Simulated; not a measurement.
# SbSe, PBE: a self-consistent calculation at fixed positions

Program: an electronic-structure code (development build), plane waves with its own PAW datasets. The cell is a known structure type with other elements put in, then strained and with its atoms displaced. It was generated, and needn't be a real material.

## Input

Lengths are in Å, energies in eV and positions fractional. Keys for the starting density, mixing and convergence are left out.

```yaml
crystal:
  lattice:
    - [0.038016, 2.957433, 2.969288]
    - [3.050206, 0.03121, 2.976093]
    - [3.062276, 2.976308, 0.01914]
  atoms:
    - { symbol: Sb, position: [0.926762, 0.048821, 0.908964] }
    - { symbol: Se, position: [0.476044, 0.528266, 0.478844] }
kpoints:
  mp_grid: { grid: [5, 5, 5], shift: [0.5, 0.0, 0.5] }
magnetization:
  spin_polarized: false
scf:
  occupations: { method: fermi_dirac }
  lower_state_search: "off"
hamiltonian:
  pseudopotentials: { kind: paw }
  xc: pbe
basis:
  ecutwfc: 420
```

## Result

- Free energy: -11953.4428 eV per cell, -5976.7214 eV per atom (its zero depends on the PAW datasets)
- Energy extrapolated to zero smearing: -11953.4157 eV per cell
- Valence electrons: 31
- k-points at the start of the run: 63
- Spin: not polarised

Electrons near each atom are the smooth valence density's integral over a sphere (radii in Å: Sb 1.40, Se 1.40). The spheres may overlap, only waves up to 11 Å⁻¹ are summed, and the values aren't ionic charges.

| Atom | Electrons |
|---|---|
| Sb 1 | 12.97 |
| Se 2 | 14.97 |

Long-wave Fourier components of the smooth valence density, as its integral over the cell times exp(-iG·r), in electrons:

| h k l | d, Å | Re | Im |
|---|---|---|---|
| 1 1 1 | 3.478 | -4.39 | 5.26 |
| 0 0 1 | 3.449 | -3.43 | 3.73 |
| 0 1 0 | 3.430 | -2.24 | -0.88 |
| 1 0 0 | 3.421 | -2.86 | 2.56 |
| 0 1 1 | 3.037 | 19.5 | 1.83 |
| 1 1 0 | 2.963 | 19.4 | 1.03 |
| 1 0 1 | 2.951 | 14.8 | 10.5 |
| 1 1 2 | 2.134 | 9.74 | 8.02 |
| 1 2 1 | 2.130 | 14.0 | 1.97 |
| 1 0 -1 | 2.112 | 14.4 | -0.55 |
| 1 -1 0 | 2.099 | 12.2 | 6.94 |
| 2 1 1 | 2.095 | 10.2 | 7.78 |
| 0 1 -1 | 2.087 | 11.7 | -7.22 |
| 1 2 2 | 1.836 | -4.21 | 4.01 |

This state isn't known to be the ground state.
